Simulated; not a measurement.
# Cl4Se4Nb2, PBE: a self-consistent calculation at fixed positions

Program: an electronic-structure code (development build), plane waves with its own PAW datasets. The cell is strained, with displaced atoms. It was generated, and needn't be a real material.

## Input

Lengths are in Å, energies in eV and positions fractional. Keys for the starting density, mixing and convergence are left out.

```yaml
crystal:
  lattice:
    - [6.33271, -0.01726, -0.025353]
    - [-3.177588, 5.664554, -0.038057]
    - [-2.667171, 1.717571, 6.388878]
  atoms:
    - { symbol: Cl, position: [0.579625, 0.35604, 0.228503] }
    - { symbol: Cl, position: [0.403741, 0.642107, 0.798041] }
    - { symbol: Se, position: [0.952318, 0.118869, 0.669979] }
    - { symbol: Se, position: [0.051936, 0.894291, 0.371885] }
    - { symbol: Cl, position: [0.144887, 0.498303, 0.215812] }
    - { symbol: Cl, position: [0.857729, 0.501835, 0.756268] }
    - { symbol: Se, position: [0.293411, 0.033847, 0.796148] }
    - { symbol: Se, position: [0.694522, 0.97582, 0.104649] }
    - { symbol: Nb, position: [0.125125, 0.272169, 0.981309] }
    - { symbol: Nb, position: [0.846993, 0.745659, 0.96385] }
kpoints:
  mp_grid: { grid: [4, 4, 3], shift: [0.0, 0.5, 0.0] }
magnetization:
  spin_polarized: false
scf:
  occupations: { method: fermi_dirac }
  lower_state_search: "off"
hamiltonian:
  pseudopotentials: { kind: paw }
  xc: pbe
basis:
  ecutwfc: 420
```

## Result

- Free energy: -35305.4930 eV per cell, -3530.5493 eV per atom (its zero depends on the PAW datasets)
- Energy extrapolated to zero smearing: -35305.4796 eV per cell
- Valence electrons: 118
- k-points at the start of the run: 24
- Spin: not polarised

Electrons near each atom are the smooth valence density's integral over a sphere (radii in Å: Cl 1.28, Se 1.40, Nb 1.40). The spheres may overlap, only waves up to 11 Å⁻¹ are summed, and the values aren't ionic charges.

| Atom | Electrons |
|---|---|
| Cl 1 | 6.20 |
| Cl 2 | 6.36 |
| Se 3 | 15.32 |
| Se 4 | 14.83 |
| Cl 5 | 6.22 |
| Cl 6 | 6.28 |
| Se 7 | 15.04 |
| Se 8 | 14.99 |
| Nb 9 | 11.35 |
| Nb 10 | 11.21 |

Long-wave Fourier components of the smooth valence density, as its integral over the cell times exp(-iG·r), in electrons:

| h k l | d, Å | Re | Im |
|---|---|---|---|
| 0 0 1 | 6.393 | 24.2 | 10.7 |
| 0 1 0 | 5.476 | 28.6 | -1.72 |
| 1 0 0 | 5.362 | 28.5 | -0.09 |
| 1 -1 -1 | 5.190 | 1.29 | 9.47 |
| 1 -1 0 | 4.963 | 19.4 | 2.26 |
| 0 1 1 | 4.794 | 6.66 | 5.26 |
| 1 0 -1 | 4.682 | -18.2 | 2.90 |
| 0 1 -1 | 3.724 | -10.0 | -4.79 |
| 1 0 1 | 3.704 | 0.77 | 9.98 |
| 1 -1 -2 | 3.480 | -24.2 | 2.40 |
| 1 -1 1 | 3.279 | 1.80 | 13.0 |
| 1 -2 -1 | 3.239 | -6.63 | 6.20 |
| 1 1 0 | 3.233 | 1.06 | -1.15 |
| 0 0 2 | 3.197 | -13.7 | 1.80 |

This state isn't known to be the ground state.
